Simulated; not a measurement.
# Ca6Te2N6, PBE: a self-consistent calculation at fixed positions

Program: an electronic-structure code (development build), plane waves with its own PAW datasets. The cell is a known structure type with other elements put in, then strained and with its atoms displaced. It was generated, and needn't be a real material.

## Input

Lengths are in Å, energies in eV and positions fractional. Keys for the starting density, mixing and convergence are left out.

```yaml
crystal:
  lattice:
    - [7.841788, 0.114386, 0.019473]
    - [-3.821833, 6.476944, -0.014412]
    - [0.013891, -0.003851, 5.525402]
  atoms:
    - { symbol: Ca, position: [0.33824, 0.270757, 0.249074] }
    - { symbol: Ca, position: [0.062265, 0.376204, 0.734452] }
    - { symbol: Ca, position: [0.717738, 0.070288, 0.253509] }
    - { symbol: Ca, position: [0.639596, 0.731204, 0.761686] }
    - { symbol: Ca, position: [0.884245, 0.624836, 0.236592] }
    - { symbol: Ca, position: [0.304472, 0.938283, 0.773009] }
    - { symbol: Te, position: [0.348848, 0.684236, 0.256846] }
    - { symbol: Te, position: [0.663901, 0.309363, 0.768155] }
    - { symbol: "N", position: [0.075057, 0.40779, 0.252501] }
    - { symbol: "N", position: [0.696502, 0.10011, 0.766694] }
    - { symbol: "N", position: [0.614567, 0.690363, 0.273259] }
    - { symbol: "N", position: [0.908956, 0.604601, 0.755695] }
    - { symbol: "N", position: [0.309542, 0.915736, 0.222791] }
    - { symbol: "N", position: [0.393283, 0.309764, 0.780856] }
kpoints:
  mp_grid: { grid: [3, 3, 3], shift: [0.0, 0.5, 0.5] }
magnetization:
  spin_polarized: false
scf:
  occupations: { method: fermi_dirac }
  lower_state_search: "off"
hamiltonian:
  pseudopotentials: { kind: paw }
  xc: pbe
basis:
  ecutwfc: 420
```

## Result

- Free energy: -27166.6379 eV per cell, -1940.4741 eV per atom (its zero depends on the PAW datasets)
- Energy extrapolated to zero smearing: -27166.5115 eV per cell
- Valence electrons: 122
- k-points at the start of the run: 14
- Spin: not polarised

Electrons near each atom are the smooth valence density's integral over a sphere (radii in Å: Ca 1.40, Te 1.40, N 1.02). The spheres may overlap, only waves up to 11 Å⁻¹ are summed, and the values aren't ionic charges.

| Atom | Electrons |
|---|---|
| Ca 1 | 8.40 |
| Ca 2 | 8.44 |
| Ca 3 | 8.46 |
| Ca 4 | 8.40 |
| Ca 5 | 8.43 |
| Ca 6 | 8.49 |
| Te 7 | 14.56 |
| Te 8 | 14.99 |
| N 9 | 4.66 |
| N 10 | 5.11 |
| N 11 | 4.74 |
| N 12 | 4.68 |
| N 13 | 4.82 |
| N 14 | 4.65 |

Long-wave Fourier components of the smooth valence density, as its integral over the cell times exp(-iG·r), in electrons:

| h k l | d, Å | Re | Im |
|---|---|---|---|
| 1 0 0 | 6.812 | -18.2 | 3.29 |
| 1 -1 0 | 6.635 | -18.7 | 1.04 |
| 0 1 0 | 6.532 | -12.8 | -0.64 |
| 0 0 1 | 5.525 | 4.04 | -0.25 |
| 1 0 1 | 4.299 | -18.7 | 0.57 |
| 1 0 -1 | 4.284 | 15.1 | 0.25 |
| 1 -1 1 | 4.256 | 15.5 | -8.51 |
| 1 -1 -1 | 4.236 | -17.9 | -0.48 |
| 0 1 -1 | 4.222 | -17.9 | -1.66 |
| 0 1 1 | 4.215 | 20.6 | -0.41 |
| 2 -1 0 | 3.920 | -3.11 | -1.19 |
| 1 1 0 | 3.856 | -8.15 | -3.64 |
| 1 -2 0 | 3.760 | -0.95 | -3.29 |
| 2 0 0 | 3.406 | -18.1 | 3.96 |

This state isn't known to be the ground state.
